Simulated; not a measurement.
# WSb, PBE: a self-consistent calculation at fixed positions

Program: an electronic-structure code (development build), plane waves with its own PAW datasets. The cell is a known structure type with other elements put in, then strained and with its atoms displaced. It was generated, and needn't be a real material.

## Input

Lengths are in Å, energies in eV and positions fractional. Keys for the starting density, mixing and convergence are left out.

```yaml
crystal:
  lattice:
    - [-0.045419, 2.985026, 2.961002]
    - [2.911984, 0.055592, 2.859991]
    - [2.914215, 2.886247, 0.05336]
  atoms:
    - { symbol: W, position: [0.965225, 0.011225, 0.944248] }
    - { symbol: Sb, position: [0.494444, 0.559505, 0.446444] }
kpoints:
  mp_grid: { grid: [5, 6, 6], shift: [0.5, 0.5, 0.5] }
magnetization:
  spin_polarized: false
scf:
  occupations: { method: fermi_dirac }
  lower_state_search: "off"
hamiltonian:
  pseudopotentials: { kind: paw }
  xc: pbe
basis:
  ecutwfc: 420
```

## Result

- Free energy: -16866.2587 eV per cell, -8433.1294 eV per atom (its zero depends on the PAW datasets)
- Energy extrapolated to zero smearing: -16866.1893 eV per cell
- Valence electrons: 29
- k-points at the start of the run: 90
- Spin: not polarised

Electrons near each atom are the smooth valence density's integral over a sphere (radii in Å: W 1.40, Sb 1.40). The spheres may overlap, only waves up to 11 Å⁻¹ are summed, and the values aren't ionic charges.

| Atom | Electrons |
|---|---|
| W 1 | 12.15 |
| Sb 2 | 13.23 |

Long-wave Fourier components of the smooth valence density, as its integral over the cell times exp(-iG·r), in electrons:

| h k l | d, Å | Re | Im |
|---|---|---|---|
| 1 0 0 | 3.454 | -1.67 | 1.52 |
| 1 1 1 | 3.383 | -2.50 | 4.07 |
| 0 0 1 | 3.300 | -1.45 | -0.39 |
| 0 1 0 | 3.296 | -0.84 | 2.97 |
| 0 1 1 | 2.935 | 15.5 | 1.65 |
| 1 0 1 | 2.905 | 13.9 | 6.90 |
| 1 1 0 | 2.881 | 14.8 | -1.78 |
| 2 1 1 | 2.102 | 9.43 | 3.03 |
| 1 -1 0 | 2.079 | 9.69 | 3.65 |
| 1 0 -1 | 2.072 | 9.96 | -2.36 |
| 1 1 2 | 2.050 | 8.45 | 5.10 |
| 1 2 1 | 2.040 | 9.31 | -0.49 |
| 0 1 -1 | 1.993 | 7.99 | -5.40 |
| 1 -1 -1 | 1.789 | -1.97 | -0.45 |

This state isn't known to be the ground state.
